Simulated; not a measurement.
# Si8Hf4, r2SCAN: a self-consistent calculation at fixed positions

Program: an electronic-structure code (development build), plane waves with its own PAW datasets. The cell is a known structure type with other elements put in, then strained and with its atoms displaced. It was generated, and needn't be a real material.

## Input

Lengths are in Å, energies in eV and positions fractional. Keys for the starting density, mixing and convergence are left out.

```yaml
crystal:
  lattice:
    - [5.981558, 0.210588, -0.120009]
    - [0.213373, 6.133092, -0.009577]
    - [-1.125799, -0.044959, 5.900923]
  atoms:
    - { symbol: Si, position: [0.466854, 0.759434, 0.473471] }
    - { symbol: Si, position: [0.545441, 0.251038, 0.005571] }
    - { symbol: Si, position: [0.551769, 0.254775, 0.536183] }
    - { symbol: Si, position: [0.455058, 0.735909, 0.007973] }
    - { symbol: Hf, position: [0.28657, 0.057846, 0.215195] }
    - { symbol: Hf, position: [0.707048, 0.56523, 0.295358] }
    - { symbol: Hf, position: [0.740586, 0.954479, 0.799882] }
    - { symbol: Hf, position: [0.284174, 0.468587, 0.698433] }
    - { symbol: Si, position: [0.096916, 0.329164, 0.376071] }
    - { symbol: Si, position: [0.934943, 0.817176, 0.168137] }
    - { symbol: Si, position: [0.938665, 0.674414, 0.668481] }
    - { symbol: Si, position: [0.088171, 0.13951, 0.858883] }
kpoints:
  mp_grid: { grid: [3, 3, 3], shift: [0.5, 0.5, 0.0] }
magnetization:
  spin_polarized: false
scf:
  occupations: { method: fermi_dirac }
  lower_state_search: "off"
hamiltonian:
  pseudopotentials: { kind: paw }
  xc: r2scan
basis:
  ecutwfc: 500
```

## Result

- Free energy: -68030.9707 eV per cell, -5669.2476 eV per atom (its zero depends on the PAW datasets)
- Energy extrapolated to zero smearing: -68030.8463 eV per cell
- Valence electrons: 136
- k-points at the start of the run: 14
- Spin: not polarised

Electrons near each atom are the smooth valence density's integral over a sphere (radii in Å: Si 1.40, Hf 1.40). The spheres may overlap, only waves up to 11 Å⁻¹ are summed, and the values aren't ionic charges.

| Atom | Electrons |
|---|---|
| Si 1 | 3.84 |
| Si 2 | 3.55 |
| Si 3 | 3.65 |
| Si 4 | 3.72 |
| Hf 5 | 24.83 |
| Hf 6 | 24.87 |
| Hf 7 | 24.76 |
| Hf 8 | 24.88 |
| Si 9 | 3.89 |
| Si 10 | 3.52 |
| Si 11 | 3.84 |
| Si 12 | 3.61 |

Long-wave Fourier components of the smooth valence density, as the integral over the cell of the density times exp(-iG·r), in electrons:

| h k l | d, Å | Re | Im |
|---|---|---|---|
| 0 1 0 | 6.122 | 0.07 | 3.46 |
| 0 0 1 | 5.877 | -1.85 | -0.71 |
| 1 0 0 | 5.843 | -18.5 | -0.35 |
| 1 0 -1 | 4.652 | 2.73 | -2.14 |
| 1 1 0 | 4.378 | -22.4 | 2.97 |
| 0 1 -1 | 4.242 | 24.8 | 0.35 |
| 0 1 1 | 4.237 | 24.5 | -1.47 |
| 1 -1 0 | 4.090 | 30.1 | 1.87 |
| 1 1 -1 | 3.806 | 70.0 | -6.45 |
| 1 0 1 | 3.772 | 0.21 | 7.40 |
| 1 -1 -1 | 3.609 | 64.0 | 2.50 |
| 1 1 1 | 3.276 | -68.0 | 8.31 |
| 1 -1 1 | 3.151 | -64.3 | -2.96 |
| 0 2 0 | 3.061 | 49.6 | -8.63 |

This state isn't known to be the ground state.
